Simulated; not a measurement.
# DyO6C3H3, a composed functional: a self-consistent calculation at fixed positions

Program: an electronic-structure code (development build), plane waves with its own PAW datasets. The cell is strained, with displaced atoms. It was generated, and needn't be a real material.

## Input

Lengths are in Å, energies in eV and positions fractional. Keys for the starting density, mixing and convergence are left out.

```yaml
crystal:
  lattice:
    - [5.133409, 2.864163, 1.282016]
    - [-5.22024, 2.996318, 1.323527]
    - [0.071033, -5.889204, 1.368109]
  atoms:
    - { symbol: Dy, position: [0.067659, 0.066784, 0.068374] }
    - { symbol: O, position: [0.188039, 0.187552, 0.783993] }
    - { symbol: O, position: [0.791206, 0.202534, 0.19311] }
    - { symbol: O, position: [0.164081, 0.772394, 0.163942] }
    - { symbol: O, position: [0.489218, 0.490371, 0.740642] }
    - { symbol: O, position: [0.727671, 0.480239, 0.476728] }
    - { symbol: O, position: [0.478156, 0.723514, 0.476102] }
    - { symbol: C, position: [0.451616, 0.450394, 0.909652] }
    - { symbol: C, position: [0.921306, 0.455148, 0.455556] }
    - { symbol: C, position: [0.445555, 0.913667, 0.448327] }
    - { symbol: H, position: [0.697595, 0.699044, 0.21623] }
    - { symbol: H, position: [0.203125, 0.68498, 0.680958] }
    - { symbol: H, position: [0.699258, 0.219939, 0.699546] }
kpoints:
  mp_grid: { grid: [5, 5, 5], shift: [0.0, 0.0, 0.5] }
magnetization:
  spin_polarized: false
scf:
  occupations: { method: fermi_dirac }
  lower_state_search: "off"
hamiltonian:
  pseudopotentials: { kind: paw }
  xc: { exchange: { slater: 0.28, rpbe: 0.72 }, correlation: pbe }
basis:
  ecutwfc: 420
```

## Result

- Free energy: -14699.9750 eV per cell, -1130.7673 eV per atom (its zero depends on the PAW datasets)
- Energy extrapolated to zero smearing: -14699.5442 eV per cell
- Valence electrons: 71
- k-points at the start of the run: 63
- Spin: not polarised

Electrons near each atom are the smooth valence density's integral over a sphere (radii in Å: Dy 1.40, O 0.95, C 1.06, H 0.66). The spheres may overlap, only waves up to 11 Å⁻¹ are summed, and the values aren't ionic charges.

| Atom | Electrons |
|---|---|
| Dy 1 | 17.75 |
| O 2 | 6.10 |
| O 3 | 6.16 |
| O 4 | 5.93 |
| O 5 | 6.04 |
| O 6 | 5.95 |
| O 7 | 5.86 |
| C 8 | 6.10 |
| C 9 | 6.11 |
| C 10 | 5.22 |
| H 11 | 0.85 |
| H 12 | 0.98 |
| H 13 | 0.84 |

Long-wave Fourier components of the smooth valence density, as its integral over the cell times exp(-iG·r), in electrons:

| h k l | d, Å | Re | Im |
|---|---|---|---|
| 1 -1 0 | 5.175 | 15.0 | -0.71 |
| 0 1 -1 | 5.169 | 15.0 | 0.16 |
| 1 0 -1 | 5.055 | 14.5 | 0.25 |
| 0 0 1 | 3.643 | 5.06 | -5.92 |
| 0 1 0 | 3.636 | 3.24 | -5.69 |
| 1 0 0 | 3.604 | 5.22 | -5.62 |
| 1 -2 1 | 3.010 | -1.34 | -1.30 |
| 1 -1 1 | 2.983 | 15.0 | 9.71 |
| 1 -1 -1 | 2.974 | 15.3 | -10.9 |
| 2 -1 -1 | 2.942 | -0.09 | 0.77 |
| 1 1 -2 | 2.939 | -0.34 | -0.51 |
| 1 1 -1 | 2.930 | 15.0 | 10.4 |
| 1 -2 0 | 2.591 | 5.02 | 12.6 |
| 2 -2 0 | 2.588 | 20.7 | 0.34 |

This state isn't known to be the ground state.
